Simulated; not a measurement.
# Zn2W2O8, PBEsol with spin-orbit coupling: a self-consistent calculation at fixed positions

Program: an electronic-structure code (development build), plane waves with its own PAW datasets. The cell is strained, with displaced atoms. It was generated, and needn't be a real material.

## Input

Lengths are in Å, energies in eV and positions fractional. Keys for the starting density, mixing and convergence are left out.

```yaml
crystal:
  lattice:
    - [4.766738, -0.124524, 0.103579]
    - [-0.15182, 5.806595, 0.058789]
    - [0.05354, 0.052078, 5.067606]
  atoms:
    - { symbol: Zn, position: [0.504132, 0.683027, 0.243022] }
    - { symbol: Zn, position: [0.504927, 0.315165, 0.746063] }
    - { symbol: W, position: [0.000545, 0.18007, 0.248284] }
    - { symbol: W, position: [0.002527, 0.82516, 0.749955] }
    - { symbol: O, position: [0.259377, 0.376245, 0.396276] }
    - { symbol: O, position: [0.746263, 0.371477, 0.100441] }
    - { symbol: O, position: [0.738185, 0.629572, 0.600401] }
    - { symbol: O, position: [0.252744, 0.619611, 0.89359] }
    - { symbol: O, position: [0.216735, 0.895292, 0.437944] }
    - { symbol: O, position: [0.780704, 0.896193, 0.069883] }
    - { symbol: O, position: [0.787822, 0.107508, 0.555956] }
    - { symbol: O, position: [0.216474, 0.109858, 0.933165] }
kpoints:
  mp_grid: { grid: [4, 3, 4], shift: [0.5, 0.0, 0.0] }
magnetization:
  noncollinear: true
  spin_orbit: true
scf:
  occupations: { method: cold, width: 0.0105 }
hamiltonian:
  pseudopotentials: { kind: paw_fr }
  xc: pbesol
basis:
  ecutwfc: 420
```

## Result

- Free energy: -31612.7416 eV per cell, -2634.3951 eV per atom (its zero depends on the PAW datasets)
- Energy extrapolated to zero smearing: -31612.7416 eV per cell
- Valence electrons: 100
- k-points at the start of the run: 24
- Spin: spinor wavefunctions, with every site's spin moment under 0.01 μB

Electrons near each atom are the smooth valence density's integral over a sphere (radii in Å: Zn 1.40, W 1.40, O 0.95). The spheres may overlap, only waves up to 11 Å⁻¹ are summed, and the values aren't ionic charges.

| Atom | Electrons |
|---|---|
| Zn 1 | 11.34 |
| Zn 2 | 11.32 |
| W 3 | 13.40 |
| W 4 | 13.21 |
| O 5 | 5.71 |
| O 6 | 5.67 |
| O 7 | 5.69 |
| O 8 | 5.64 |
| O 9 | 5.73 |
| O 10 | 5.75 |
| O 11 | 5.76 |
| O 12 | 5.76 |

Long-wave Fourier components of the smooth valence density, as its integral over the cell times exp(-iG·r), in electrons:

| h k l | d, Å | Re | Im |
|---|---|---|---|
| 0 1 0 | 5.800 | 3.10 | -0.53 |
| 0 0 1 | 5.064 | 0.01 | -0.22 |
| 1 0 0 | 4.760 | 3.96 | 0.35 |
| 0 1 1 | 3.857 | -2.93 | 0.03 |
| 1 -1 0 | 3.779 | 19.0 | 0.42 |
| 0 1 -1 | 3.774 | 2.21 | 0.08 |
| 1 1 0 | 3.588 | 18.4 | -0.20 |
| 1 0 1 | 3.527 | 0.73 | 0.00 |
| 1 0 -1 | 3.413 | -0.67 | 0.01 |
| 1 -1 1 | 3.046 | 27.0 | 0.31 |
| 1 -1 -1 | 3.011 | -27.6 | 0.92 |
| 1 1 1 | 2.982 | -26.5 | 0.18 |
| 0 2 0 | 2.900 | -15.6 | 0.05 |
| 1 1 -1 | 2.876 | 25.4 | -0.97 |

This state isn't known to be the ground state.
